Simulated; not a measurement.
# FeCo, revPBE: a self-consistent calculation at fixed positions

Program: an electronic-structure code (development build), plane waves with its own PAW datasets. The cell is a known structure type with other elements put in, at an estimated volume. It was generated, and needn't be a real material.

## Input

Lengths are in Å, energies in eV and positions fractional. Keys for the starting density, mixing and convergence are left out.

```yaml
crystal:
  lattice:
    - [3.4748587, 1.73742935, 1.73742935]
    - [1.73742935, 3.4748587, 1.73742935]
    - [1.73742935, 1.73742935, 3.4748587]
  atoms:
    - { symbol: Fe, position: [0.0, 0.0, 0.0], spin: 3.84, spin_axis: [0.68274, -0.71079, 0.16922] }
    - { symbol: Co, position: [0.5, 0.5, 0.5], spin: 2.88, spin_axis: [-0.02401, -0.52378, 0.85151] }
kpoints:
  mp_grid: { grid: [8, 8, 8], shift: [0.5, 0.5, 0.5] }
magnetization:
  noncollinear: true
  spin_orbit: false
scf:
  occupations: { method: fermi_dirac }
hamiltonian:
  pseudopotentials: { kind: paw }
  xc: revpbe
basis:
  ecutwfc: 420
```

## Result

The moments were held by a constraint that the input above leaves out: spin_locking {"lock_directions": true}.

- Free energy: -9613.2424 eV per cell, -4806.6212 eV per atom (its zero depends on the PAW datasets)
- Energy extrapolated to zero smearing: -9613.1811 eV per cell
- Valence electrons: 33
- k-points at the start of the run: 60
- Spin: spinor wavefunctions
- Total spin moment of the cell: about (1.2, -2.0, 1.4) μB

Electrons near each atom are the smooth valence density's integral over a sphere (radii in Å: Fe 1.40, Co 1.39). The spheres may overlap, only waves up to 11 Å⁻¹ are summed, and the values aren't ionic charges. The spin moments are the program's own, under a smooth weight round each atom that overlaps its neighbours', so an atom can show some of a neighbour's spin and they needn't add up to the total.

| Atom | Electrons | Spin moment (x, y, z), μB |
|---|---|---|
| Fe 1 | 16.32 | 1.25, -1.30, 0.32 |
| Co 2 | 17.29 | -0.01, -0.67, 1.06 |

Long-wave Fourier components of the smooth valence density, as its integral over the cell times exp(-iG·r), in electrons:

| h k l | d, Å | Re | Im |
|---|---|---|---|
| 1 1 1 | 4.012 | -1.11 | 0.00 |
| 0 0 1 | 2.095 | -1.18 | 0.00 |
| 0 1 0 | 2.095 | -1.18 | 0.00 |
| 1 0 0 | 2.095 | -1.18 | 0.00 |
| 0 1 1 | 2.006 | 17.9 | 0.00 |
| 1 0 1 | 2.006 | 17.9 | 0.00 |
| 1 1 0 | 2.006 | 17.9 | 0.00 |
| 2 2 2 | 2.006 | 17.9 | 0.00 |
| 1 1 2 | 1.737 | 15.5 | 0.00 |
| 1 2 1 | 1.737 | 15.5 | 0.00 |
| 2 1 1 | 1.737 | 15.5 | 0.00 |
| 1 2 2 | 1.594 | -1.14 | 0.00 |
| 2 1 2 | 1.594 | -1.14 | 0.00 |
| 2 2 1 | 1.594 | -1.14 | 0.00 |
